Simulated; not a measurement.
# Li4Cd2Ge2Se8, PBE: a self-consistent calculation at fixed positions

Program: an electronic-structure code (development build), plane waves with its own PAW datasets. The cell is a known structure type with other elements put in, at an estimated volume. It was generated, and needn't be a real material.

## Input

Lengths are in Å, energies in eV and positions fractional. Keys for the starting density, mixing and convergence are left out.

```yaml
crystal:
  lattice:
    - [6.663139, 0.0, 0.0]
    - [0.0, 7.007519, 0.0]
    - [-0.007236, 0.0, 8.296429]
  atoms:
    - { symbol: Li, position: [0.375, 0.159, 0.358] }
    - { symbol: Li, position: [0.875, 0.841, 0.858] }
    - { symbol: Li, position: [0.371, 0.6693, 0.092] }
    - { symbol: Li, position: [0.871, 0.3307, 0.592] }
    - { symbol: Cd, position: [0.36664, 0.67509, 0.61002] }
    - { symbol: Cd, position: [0.86664, 0.32491, 0.11002] }
    - { symbol: Ge, position: [0.86643, 0.82667, 0.35889] }
    - { symbol: Ge, position: [0.36643, 0.17333, 0.85889] }
    - { symbol: Se, position: [0.48956, 0.8181, 0.36109] }
    - { symbol: Se, position: [0.98956, 0.1819, 0.86109] }
    - { symbol: Se, position: [0.48933, 0.343, 0.61073] }
    - { symbol: Se, position: [0.98933, 0.657, 0.11073] }
    - { symbol: Se, position: [0.48955, 0.83501, 0.8544] }
    - { symbol: Se, position: [0.98955, 0.16499, 0.3544] }
    - { symbol: Se, position: [0.997, 0.67102, 0.60871] }
    - { symbol: Se, position: [0.497, 0.32898, 0.10871] }
kpoints:
  mp_grid: { grid: [3, 3, 2], shift: [0.0, 0.0, 0.0] }
magnetization:
  spin_polarized: false
scf:
  occupations: { method: gaussian, width: 0.0203 }
  lower_state_search: "off"
hamiltonian:
  pseudopotentials: { kind: paw }
  xc: pbe
basis:
  ecutwfc: 420
```

## Result

- Free energy: -69680.6987 eV per cell, -4355.0437 eV per atom (its zero depends on the PAW datasets)
- Energy extrapolated to zero smearing: -69680.6987 eV per cell
- Valence electrons: 208
- k-points at the start of the run: 8
- Spin: not polarised

Electrons near each atom are the smooth valence density's integral over a sphere (radii in Å: Li 1.40, Cd 1.40, Ge 1.40, Se 1.40). The spheres may overlap, only waves up to 11 Å⁻¹ are summed, and the values aren't ionic charges.

| Atom | Electrons |
|---|---|
| Li 1 | 2.79 |
| Li 2 | 2.79 |
| Li 3 | 2.85 |
| Li 4 | 2.85 |
| Cd 5 | 19.06 |
| Cd 6 | 19.06 |
| Ge 7 | 12.78 |
| Ge 8 | 12.78 |
| Se 9 | 15.11 |
| Se 10 | 15.11 |
| Se 11 | 15.08 |
| Se 12 | 15.08 |
| Se 13 | 15.10 |
| Se 14 | 15.10 |
| Se 15 | 15.09 |
| Se 16 | 15.09 |

Long-wave Fourier components of the smooth valence density, as its integral over the cell times exp(-iG·r), in electrons:

| h k l | d, Å | Re | Im |
|---|---|---|---|
| 0 1 0 | 7.008 | -7.53 | 0.00 |
| 0 1 1 | 5.353 | -4.15 | -34.0 |
| 0 1 -1 | 5.353 | 4.15 | -34.0 |
| 1 0 -1 | 5.197 | -18.8 | 32.3 |
| 1 0 1 | 5.193 | 34.0 | -14.8 |
| 1 1 0 | 4.829 | 8.20 | -7.80 |
| 1 -1 0 | 4.829 | -8.20 | 7.80 |
| 1 1 -1 | 4.175 | -10.3 | -12.0 |
| 1 -1 -1 | 4.175 | -10.3 | -12.0 |
| 1 1 1 | 4.172 | -13.6 | -10.9 |
| 1 -1 1 | 4.172 | -13.6 | -10.9 |
| 0 0 2 | 4.148 | 1.12 | -9.80 |
| 0 1 2 | 3.570 | -15.3 | 72.8 |
| 0 1 -2 | 3.570 | -15.3 | -72.8 |

This state isn't known to be the ground state.
